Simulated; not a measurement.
# Rh2Li2Sn8, r2SCAN: a self-consistent calculation at fixed positions

Program: an electronic-structure code (development build), plane waves with its own PAW datasets. The cell is a crystal's, with a point defect. It was generated, and needn't be a real material.

## Input

Lengths are in Å, energies in eV and positions fractional. Keys for the starting density, mixing and convergence are left out.

```yaml
crystal:
  lattice:
    - [-0.019256, 6.382883, 0.007253]
    - [6.375269, -0.019256, -0.011924]
    - [3.18826, 3.175577, -5.502222]
  atoms:
    - { symbol: Rh, position: [0.253108, 0.247411, 0.499837] }
    - { symbol: Rh, position: [0.754288, 0.747882, 0.500139] }
    - { symbol: Li, position: [0.704432, 0.523278, 0.269082] }
    - { symbol: Sn, position: [0.527957, 0.019307, 0.276488] }
    - { symbol: Sn, position: [0.019244, 0.20201, 0.271633] }
    - { symbol: Sn, position: [0.206986, 0.713335, 0.270844] }
    - { symbol: Sn, position: [0.794664, 0.288208, 0.729271] }
    - { symbol: Sn, position: [0.977867, 0.79727, 0.723254] }
    - { symbol: Sn, position: [0.480903, 0.986238, 0.726629] }
    - { symbol: Sn, position: [0.290106, 0.477753, 0.728637] }
    - { symbol: Li, position: [0.003373, 0.00442, 0.994763] }
    - { symbol: Sn, position: [0.499988, 0.501018, 0.998583] }
kpoints:
  mp_grid: { grid: [3, 3, 4], shift: [0.0, 0.0, 0.5] }
magnetization:
  spin_polarized: false
scf:
  occupations: { method: fermi_dirac }
  lower_state_search: "off"
hamiltonian:
  pseudopotentials: { kind: paw }
  xc: r2scan
basis:
  ecutwfc: 500
```

## Result

- Free energy: -61550.3328 eV per cell, -5129.1944 eV per atom (its zero depends on the PAW datasets)
- Energy extrapolated to zero smearing: -61550.2733 eV per cell
- Valence electrons: 152
- k-points at the start of the run: 18
- Spin: not polarised

Electrons near each atom are the smooth valence density's integral over a sphere (radii in Å: Rh 1.40, Li 1.40, Sn 1.40). The spheres may overlap, only waves up to 11 Å⁻¹ are summed, and the values aren't ionic charges.

| Atom | Electrons |
|---|---|
| Rh 1 | 16.57 |
| Rh 2 | 16.59 |
| Li 3 | 2.80 |
| Sn 4 | 12.43 |
| Sn 5 | 12.43 |
| Sn 6 | 12.42 |
| Sn 7 | 12.43 |
| Sn 8 | 12.46 |
| Sn 9 | 12.44 |
| Sn 10 | 12.42 |
| Li 11 | 2.99 |
| Sn 12 | 12.55 |

Long-wave Fourier components of the smooth valence density, as its integral over the cell times exp(-iG·r), in electrons:

| h k l | d, Å | Re | Im |
|---|---|---|---|
| 1 0 0 | 5.526 | -6.16 | -8.07 |
| 0 1 1 | 5.525 | -11.2 | -9.14 |
| 1 0 1 | 5.515 | -17.7 | -1.32 |
| 0 1 0 | 5.507 | 1.50 | -1.60 |
| 0 0 1 | 5.500 | -27.4 | 9.16 |
| 1 -1 0 | 4.524 | 11.7 | 7.11 |
| 1 1 1 | 4.497 | 22.5 | -1.66 |
| 1 -1 -1 | 3.501 | -15.8 | -2.56 |
| 1 -1 1 | 3.487 | -3.07 | 3.18 |
| 1 1 2 | 3.483 | -11.1 | -7.43 |
| 1 1 0 | 3.480 | -10.2 | 7.82 |
| 2 0 1 | 3.191 | 7.96 | -6.99 |
| 0 2 1 | 3.188 | 9.81 | 6.86 |
| 0 1 2 | 3.183 | -13.0 | 3.21 |

This state isn't known to be the ground state.
